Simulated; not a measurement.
# F8Ag2Na2, r2SCAN: a self-consistent calculation at fixed positions

Program: an electronic-structure code (development build), plane waves with its own PAW datasets. The cell matches entry 1509326 of the Crystallography Open Database, at 0.963 times its volume per atom.

## Input

Lengths are in Å, energies in eV and positions fractional. Keys for the starting density, mixing and convergence are left out.

```yaml
crystal:
  lattice:
    - [-2.73569621, 2.73569621, 5.21461227]
    - [2.73569621, -2.73569621, 5.21461227]
    - [2.73569621, 2.73569621, -5.21461227]
  atoms:
    - { symbol: F, position: [0.798, 0.298, 0.842] }
    - { symbol: F, position: [0.298, 0.456, 0.5] }
    - { symbol: F, position: [0.456, 0.956, 0.158] }
    - { symbol: F, position: [0.956, 0.798, 0.5] }
    - { symbol: F, position: [0.702, 0.544, 0.5] }
    - { symbol: F, position: [0.202, 0.702, 0.158] }
    - { symbol: F, position: [0.044, 0.202, 0.5] }
    - { symbol: F, position: [0.544, 0.044, 0.842] }
    - { symbol: Ag, position: [0.5, 0.0, 0.5] }
    - { symbol: Ag, position: [0.0, 0.5, 0.5] }
    - { symbol: Na, position: [0.25, 0.25, 0.0] }
    - { symbol: Na, position: [0.75, 0.75, 0.0] }
kpoints:
  mp_grid: { grid: [4, 4, 5], shift: [0.0, 0.0, 0.0] }
magnetization:
  spin_polarized: false
scf:
  occupations: { method: fermi_dirac }
  lower_state_search: "off"
hamiltonian:
  pseudopotentials: { kind: paw }
  xc: r2scan
basis:
  ecutwfc: 500
```

## Result

- Free energy: -24662.3959 eV per cell, -2055.1997 eV per atom (its zero depends on the PAW datasets)
- Energy extrapolated to zero smearing: -24662.3959 eV per cell
- Valence electrons: 112
- k-points at the start of the run: 27
- Spin: not polarised

Electrons near each atom are the smooth valence density's integral over a sphere (radii in Å: F 0.96, Ag 1.40, Na 1.40). The spheres may overlap, only waves up to 11 Å⁻¹ are summed, and the values aren't ionic charges.

| Atom | Electrons |
|---|---|
| F 1 | 6.74 |
| F 2 | 6.74 |
| F 3 | 6.74 |
| F 4 | 6.74 |
| F 5 | 6.74 |
| F 6 | 6.74 |
| F 7 | 6.74 |
| F 8 | 6.74 |
| Ag 9 | 18.89 |
| Ag 10 | 18.89 |
| Na 11 | 8.31 |
| Na 12 | 8.31 |

Long-wave Fourier components of the smooth valence density, as its integral over the cell times exp(-iG·r), in electrons:

| h k l | d, Å | Re | Im |
|---|---|---|---|
| 1 1 -1 | 5.215 | 15.0 | 0.00 |
| 0 0 1 | 3.869 | -25.2 | 0.00 |
| 1 -1 0 | 3.869 | -25.2 | 0.00 |
| 0 2 -1 | 3.107 | -38.6 | 0.00 |
| 1 1 0 | 3.107 | -38.6 | 0.00 |
| 1 1 -2 | 3.107 | -38.6 | 0.00 |
| 2 0 -1 | 3.107 | -38.6 | 0.00 |
| 1 -1 1 | 2.736 | 13.2 | 0.00 |
| 1 -1 -1 | 2.736 | 13.2 | 0.00 |
| 2 2 -2 | 2.607 | -5.35 | 0.00 |
| 0 2 0 | 2.423 | 9.05 | 0.00 |
| 0 2 -2 | 2.423 | 9.05 | 0.00 |
| 2 0 0 | 2.423 | 9.05 | 0.00 |
| 2 0 -2 | 2.423 | 9.05 | 0.00 |

This state isn't known to be the ground state.
